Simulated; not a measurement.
# CH4, r2SCAN: a self-consistent calculation at fixed positions

Program: an electronic-structure code (development build), plane waves with its own PAW datasets. The system is an isolated atom, molecule or cluster in a periodic box.

## Input

Lengths are in Å, energies in eV and positions fractional. Keys for the starting density, mixing and convergence are left out.

```yaml
crystal:
  lattice:
    - [10.559, 0.0, 0.0]
    - [0.0, 10.253487, 0.0]
    - [0.0, 0.0, 10.534564]
  atoms:
    - { symbol: C, position: [0.501529708, 0.506542757, 0.504861958] }
    - { symbol: H, position: [0.481432669, 0.450323972, 0.418762423] }
    - { symbol: H, position: [0.582206683, 0.561730598, 0.502153134] }
    - { symbol: H, position: [0.417793317, 0.569758111, 0.518555097] }
    - { symbol: H, position: [0.497952597, 0.430241889, 0.581237577] }
kpoints:
  mp_grid: { grid: [1, 1, 1], shift: [0.0, 0.0, 0.0] }
magnetization:
  spin_polarized: false
scf:
  occupations: { method: gaussian, width: 0.0313 }
  lower_state_search: "off"
hamiltonian:
  pseudopotentials: { kind: paw }
  xc: r2scan
basis:
  ecutwfc: 500
```

## Result

- Free energy: -316.5366 eV per cell, -63.3073 eV per atom (its zero depends on the PAW datasets)
- Energy extrapolated to zero smearing: -316.5366 eV per cell
- Valence electrons: 8
- k-points at the start of the run: 1
- Spin: not polarised

Electrons near each atom are the smooth valence density's integral over a sphere (radii in Å: C 1.06, H 0.66). The spheres may overlap, only waves up to 11 Å⁻¹ are summed, and the values aren't ionic charges.

| Atom | Electrons |
|---|---|
| C 1 | 4.62 |
| H 2 | 0.87 |
| H 3 | 0.96 |
| H 4 | 0.86 |
| H 5 | 0.84 |

Long-wave Fourier components of the smooth valence density, as its integral over the cell times exp(-iG·r), in electrons:

| h k l | d, Å | Re | Im |
|---|---|---|---|
| 1 0 0 | 10.559 | -7.45 | -0.08 |
| 0 0 1 | 10.535 | -7.44 | 0.24 |
| 0 1 0 | 10.254 | -7.38 | 0.23 |
| 1 0 1 | 7.458 | 6.92 | -0.16 |
| 1 0 -1 | 7.458 | 6.92 | 0.29 |
| 1 1 0 | 7.356 | 6.88 | -0.07 |
| 1 -1 0 | 7.356 | 6.89 | 0.20 |
| 0 1 1 | 7.348 | 6.87 | -0.49 |
| 0 1 -1 | 7.348 | 6.88 | -0.08 |
| 1 1 1 | 6.031 | -6.40 | 0.36 |
| 1 1 -1 | 6.031 | -6.40 | -0.06 |
| 1 -1 1 | 6.031 | -6.40 | -0.09 |
| 1 -1 -1 | 6.031 | -6.42 | -0.41 |
| 2 0 0 | 5.279 | 6.02 | 0.15 |

This state isn't known to be the ground state.
